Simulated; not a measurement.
# Cl3Y, a composed functional: a self-consistent calculation at fixed positions

Program: an electronic-structure code (development build), plane waves with its own PAW datasets. The cell is a known structure type with other elements put in, at an estimated volume. It was generated, and needn't be a real material.

## Input

Lengths are in Å, energies in eV and positions fractional. Keys for the starting density, mixing and convergence are left out.

```yaml
crystal:
  lattice:
    - [0.0, 3.813518, 3.813518]
    - [3.813518, 0.0, 3.813518]
    - [3.813518, 3.813518, 0.0]
  atoms:
    - { symbol: Cl, position: [0.25, 0.25, 0.25] }
    - { symbol: Cl, position: [0.75, 0.75, 0.75] }
    - { symbol: "Y", position: [0.0, 0.0, 0.0] }
    - { symbol: Cl, position: [0.5, 0.5, 0.5] }
kpoints:
  mp_grid: { grid: [4, 4, 4], shift: [0.0, 0.0, 0.0] }
magnetization:
  spin_polarized: false
scf:
  occupations: { method: fermi_dirac, width: 0.079 }
  lower_state_search: "off"
hamiltonian:
  pseudopotentials: { kind: paw }
  xc: { exchange: b88, correlation: vwn5 }
basis:
  ecutwfc: 420
```

## Result

- Free energy: -7217.7578 eV per cell, -1804.4395 eV per atom (its zero depends on the PAW datasets)
- Energy extrapolated to zero smearing: -7217.7578 eV per cell
- Valence electrons: 32
- k-points at the start of the run: 8
- Spin: not polarised

Electrons near each atom are the smooth valence density's integral over a sphere (radii in Å: Cl 1.28, Y 1.40). The spheres may overlap, only waves up to 11 Å⁻¹ are summed, and the values aren't ionic charges.

| Atom | Electrons |
|---|---|
| Cl 1 | 6.17 |
| Cl 2 | 6.17 |
| Y 3 | 8.33 |
| Cl 4 | 6.19 |

Long-wave Fourier components of the smooth valence density, as its integral over the cell times exp(-iG·r), in electrons:

| h k l | d, Å | Re | Im |
|---|---|---|---|
| 0 1 0 | 4.404 | 1.70 | 0.00 |
| 1 0 0 | 4.404 | 1.70 | 0.00 |
| 0 0 1 | 4.404 | 1.70 | 0.00 |
| 1 1 1 | 4.404 | 1.70 | 0.00 |
| 1 1 0 | 3.813 | 1.71 | 0.00 |
| 0 1 1 | 3.813 | 1.71 | 0.00 |
| 1 0 1 | 3.813 | 1.71 | 0.00 |
| 1 -1 0 | 2.697 | 13.5 | 0.00 |
| 0 1 -1 | 2.697 | 13.5 | 0.00 |
| 1 0 -1 | 2.697 | 13.5 | 0.00 |
| 1 2 1 | 2.697 | 13.5 | 0.00 |
| 2 1 1 | 2.697 | 13.5 | 0.00 |
| 1 1 2 | 2.697 | 13.5 | 0.00 |
| 0 2 1 | 2.300 | 1.57 | 0.00 |

This state isn't known to be the ground state.
